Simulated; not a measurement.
# Si3P4Li4, PBE: a self-consistent calculation at fixed positions

Program: an electronic-structure code (development build), plane waves with its own PAW datasets. The cell is a known structure type with other elements put in, then strained and with its atoms displaced. It was generated, and needn't be a real material.

## Input

Lengths are in Å, energies in eV and positions fractional. Keys for the starting density, mixing and convergence are left out.

```yaml
crystal:
  lattice:
    - [0.037826, 6.182975, 0.034109]
    - [3.97231, 0.024801, -0.030133]
    - [2.055177, 3.066698, -6.848366]
  atoms:
    - { symbol: Si, position: [0.999775, 0.979361, 0.009815] }
    - { symbol: Si, position: [0.611941, 0.104625, 0.750869] }
    - { symbol: Si, position: [0.364328, 0.873109, 0.270965] }
    - { symbol: P, position: [0.651633, 0.50013, 0.020642] }
    - { symbol: P, position: [0.325472, 0.486465, 0.005801] }
    - { symbol: P, position: [0.226607, 0.195277, 0.573508] }
    - { symbol: P, position: [0.807197, 0.789977, 0.416424] }
    - { symbol: Li, position: [0.624212, 0.315502, 0.364843] }
    - { symbol: Li, position: [0.021394, 0.316183, 0.361155] }
    - { symbol: Li, position: [0.372406, 0.671059, 0.657371] }
    - { symbol: Li, position: [0.979454, 0.670576, 0.647481] }
kpoints:
  mp_grid: { grid: [3, 5, 3], shift: [0.0, 0.5, 0.5] }
magnetization:
  spin_polarized: false
scf:
  occupations: { method: gaussian, width: 0.2593 }
  lower_state_search: "off"
hamiltonian:
  pseudopotentials: { kind: paw }
  xc: pbe
basis:
  ecutwfc: 420
```

## Result

- Free energy: -5748.2164 eV per cell, -522.5651 eV per atom (its zero depends on the PAW datasets)
- Energy extrapolated to zero smearing: -5748.1833 eV per cell
- Valence electrons: 44
- k-points at the start of the run: 23
- Spin: not polarised

Electrons near each atom are the smooth valence density's integral over a sphere (radii in Å: Si 1.40, P 1.39, Li 1.40). The spheres may overlap, only waves up to 11 Å⁻¹ are summed, and the values aren't ionic charges.

| Atom | Electrons |
|---|---|
| Si 1 | 2.74 |
| Si 2 | 2.83 |
| Si 3 | 2.86 |
| P 4 | 4.66 |
| P 5 | 4.69 |
| P 6 | 4.49 |
| P 7 | 4.47 |
| Li 8 | 3.28 |
| Li 9 | 3.29 |
| Li 10 | 3.21 |
| Li 11 | 3.12 |

Long-wave Fourier components of the smooth valence density, as its integral over the cell times exp(-iG·r), in electrons:

| h k l | d, Å | Re | Im |
|---|---|---|---|
| 0 0 1 | 6.849 | -3.00 | -0.78 |
| 1 0 0 | 5.659 | -1.69 | -0.80 |
| 1 0 1 | 5.612 | -1.26 | -0.47 |
| 0 1 1 | 3.830 | -4.18 | 0.48 |
| 0 1 0 | 3.799 | -3.21 | 0.06 |
| 1 0 -1 | 3.693 | -5.12 | 0.39 |
| 1 0 2 | 3.654 | -4.04 | 0.32 |
| 0 0 2 | 3.425 | 3.68 | -0.14 |
| 1 1 1 | 3.361 | 2.64 | -0.16 |
| 1 -1 0 | 3.323 | 2.87 | -0.69 |
| 2 0 1 | 3.091 | -1.21 | -0.47 |
| 1 1 2 | 3.025 | 0.88 | 0.08 |
| 0 1 2 | 3.019 | 0.88 | -0.13 |
| 1 -1 -1 | 3.011 | 1.64 | 0.98 |

This state isn't known to be the ground state.
